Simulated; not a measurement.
# Si4Pt4La2, PBE: a self-consistent calculation at fixed positions

Program: an electronic-structure code (development build), plane waves with its own PAW datasets. The cell is disordered. It was generated, and needn't be a real material.

## Input

Lengths are in Å, energies in eV and positions fractional. Keys for the starting density, mixing and convergence are left out.

```yaml
crystal:
  lattice:
    - [5.786663, 0.300585, 1.15844]
    - [0.272446, 5.672653, -0.147739]
    - [-0.417913, -0.551224, 5.7468]
  atoms:
    - { symbol: Si, position: [0.39118, 0.605827, 0.958301] }
    - { symbol: Si, position: [0.251847, 0.322946, 0.540993] }
    - { symbol: Si, position: [0.918888, 0.18713, 0.944994] }
    - { symbol: Si, position: [0.103255, 0.427974, 0.190304] }
    - { symbol: Pt, position: [0.038066, 0.994766, 0.370172] }
    - { symbol: Pt, position: [0.780334, 0.762594, 0.114018] }
    - { symbol: Pt, position: [0.091172, 0.791041, 0.765251] }
    - { symbol: Pt, position: [0.375237, 0.678455, 0.382465] }
    - { symbol: La, position: [0.453779, 0.094594, 0.91112] }
    - { symbol: La, position: [0.766126, 0.455305, 0.594041] }
kpoints:
  mp_grid: { grid: [3, 3, 3], shift: [0.0, 0.5, 0.5] }
magnetization:
  spin_polarized: false
scf:
  occupations: { method: fermi_dirac }
  lower_state_search: "off"
hamiltonian:
  pseudopotentials: { kind: paw }
  xc: pbe
basis:
  ecutwfc: 420
```

## Result

- Free energy: -65138.1757 eV per cell, -6513.8176 eV per atom (its zero depends on the PAW datasets)
- Energy extrapolated to zero smearing: -65138.0860 eV per cell
- Valence electrons: 110
- k-points at the start of the run: 14
- Spin: not polarised

Electrons near each atom are the smooth valence density's integral over a sphere (radii in Å: Si 1.40, Pt 1.40, La 1.40). The spheres may overlap, only waves up to 11 Å⁻¹ are summed, and the values aren't ionic charges.

| Atom | Electrons |
|---|---|
| Si 1 | 3.72 |
| Si 2 | 3.53 |
| Si 3 | 3.52 |
| Si 4 | 3.77 |
| Pt 5 | 17.07 |
| Pt 6 | 17.03 |
| Pt 7 | 17.25 |
| Pt 8 | 17.25 |
| La 9 | 8.42 |
| La 10 | 8.43 |

Long-wave Fourier components of the smooth valence density, as its integral over the cell times exp(-iG·r), in electrons:

| h k l | d, Å | Re | Im |
|---|---|---|---|
| 1 0 0 | 5.832 | 15.7 | -7.05 |
| 0 0 1 | 5.693 | -5.05 | -7.95 |
| 0 1 0 | 5.603 | 7.91 | 33.4 |
| 1 0 1 | 4.373 | 0.31 | 15.9 |
| 0 1 -1 | 4.299 | -2.31 | 4.06 |
| 1 1 0 | 4.281 | 18.4 | 1.26 |
| 1 -1 0 | 3.837 | 12.6 | -8.71 |
| 1 0 -1 | 3.829 | -7.62 | 10.4 |
| 0 1 1 | 3.745 | 10.8 | -1.05 |
| 1 -1 1 | 3.487 | 22.2 | -24.5 |
| 1 1 -1 | 3.434 | -17.8 | 11.7 |
| 1 1 1 | 3.409 | -34.1 | 11.9 |
| 1 -1 -1 | 2.945 | -16.4 | 11.6 |
| 2 0 0 | 2.916 | 3.42 | 3.76 |

This state isn't known to be the ground state.
